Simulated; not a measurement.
# Fe2VO8Cs, r2SCAN: a self-consistent calculation at fixed positions

Program: an electronic-structure code (development build), plane waves with its own PAW datasets. The cell is a known structure type with other elements put in, at an estimated volume. It was generated, and needn't be a real material.

## Input

Lengths are in Å, energies in eV and positions fractional. Keys for the starting density, mixing and convergence are left out.

```yaml
crystal:
  lattice:
    - [5.515303, 0.0, 0.0]
    - [-2.757652, 4.776397, 0.0]
    - [0.0, 0.0, 7.76935]
  atoms:
    - { symbol: Fe, position: [0.6667, 0.3333, 0.28729] }
    - { symbol: Fe, position: [0.3333, 0.6667, 0.71271] }
    - { symbol: V, position: [0.0, 0.0, 0.5] }
    - { symbol: O, position: [0.6667, 0.3333, 0.0735] }
    - { symbol: O, position: [0.3333, 0.6667, 0.9265] }
    - { symbol: Cs, position: [0.0, 0.0, 0.0] }
    - { symbol: O, position: [0.1627, 0.8373, 0.6445] }
    - { symbol: O, position: [0.1627, 0.3254, 0.6445] }
    - { symbol: O, position: [0.6746, 0.8373, 0.6445] }
    - { symbol: O, position: [0.8373, 0.1627, 0.3555] }
    - { symbol: O, position: [0.3254, 0.1627, 0.3555] }
    - { symbol: O, position: [0.8373, 0.6746, 0.3555] }
kpoints:
  mp_grid: { grid: [4, 4, 3], shift: [0.0, 0.0, 0.0] }
magnetization:
  spin_polarized: false
scf:
  occupations: { method: fermi_dirac, width: 0.0806 }
  lower_state_search: "off"
hamiltonian:
  pseudopotentials: { kind: paw }
  xc: r2scan
basis:
  ecutwfc: 500
```

## Result

- Free energy: -22119.3976 eV per cell, -1843.2831 eV per atom (its zero depends on the PAW datasets)
- Energy extrapolated to zero smearing: -22119.3151 eV per cell
- Valence electrons: 102
- k-points at the start of the run: 17
- Spin: not polarised

Electrons near each atom are the smooth valence density's integral over a sphere (radii in Å: Fe 1.40, V 1.40, O 0.95, Cs 1.40). The spheres may overlap, only waves up to 11 Å⁻¹ are summed, and the values aren't ionic charges.

| Atom | Electrons |
|---|---|
| Fe 1 | 18.08 |
| Fe 2 | 18.08 |
| V 3 | 13.22 |
| O 4 | 5.57 |
| O 5 | 5.57 |
| Cs 6 | 6.69 |
| O 7 | 5.68 |
| O 8 | 5.68 |
| O 9 | 5.68 |
| O 10 | 5.68 |
| O 11 | 5.68 |
| O 12 | 5.68 |

Long-wave Fourier components of the smooth valence density, as its integral over the cell times exp(-iG·r), in electrons:

| h k l | d, Å | Re | Im |
|---|---|---|---|
| 0 0 1 | 7.769 | -22.3 | 0.00 |
| 1 0 0 | 4.776 | 3.38 | 0.00 |
| 0 1 0 | 4.776 | 3.38 | 0.00 |
| 1 -1 0 | 4.776 | 3.36 | 0.00 |
| 1 0 1 | 4.069 | 21.9 | 0.00 |
| 1 0 -1 | 4.069 | -42.3 | 0.00 |
| 0 1 1 | 4.069 | -42.3 | 0.00 |
| 0 1 -1 | 4.069 | 21.9 | 0.00 |
| 1 -1 1 | 4.069 | -42.3 | 0.00 |
| 1 -1 -1 | 4.069 | 21.9 | 0.00 |
| 0 0 2 | 3.885 | -9.74 | 0.00 |
| 1 0 2 | 3.014 | 7.51 | 0.00 |
| 1 0 -2 | 3.014 | 26.7 | 0.00 |
| 0 1 2 | 3.014 | 26.7 | 0.00 |

This state isn't known to be the ground state.
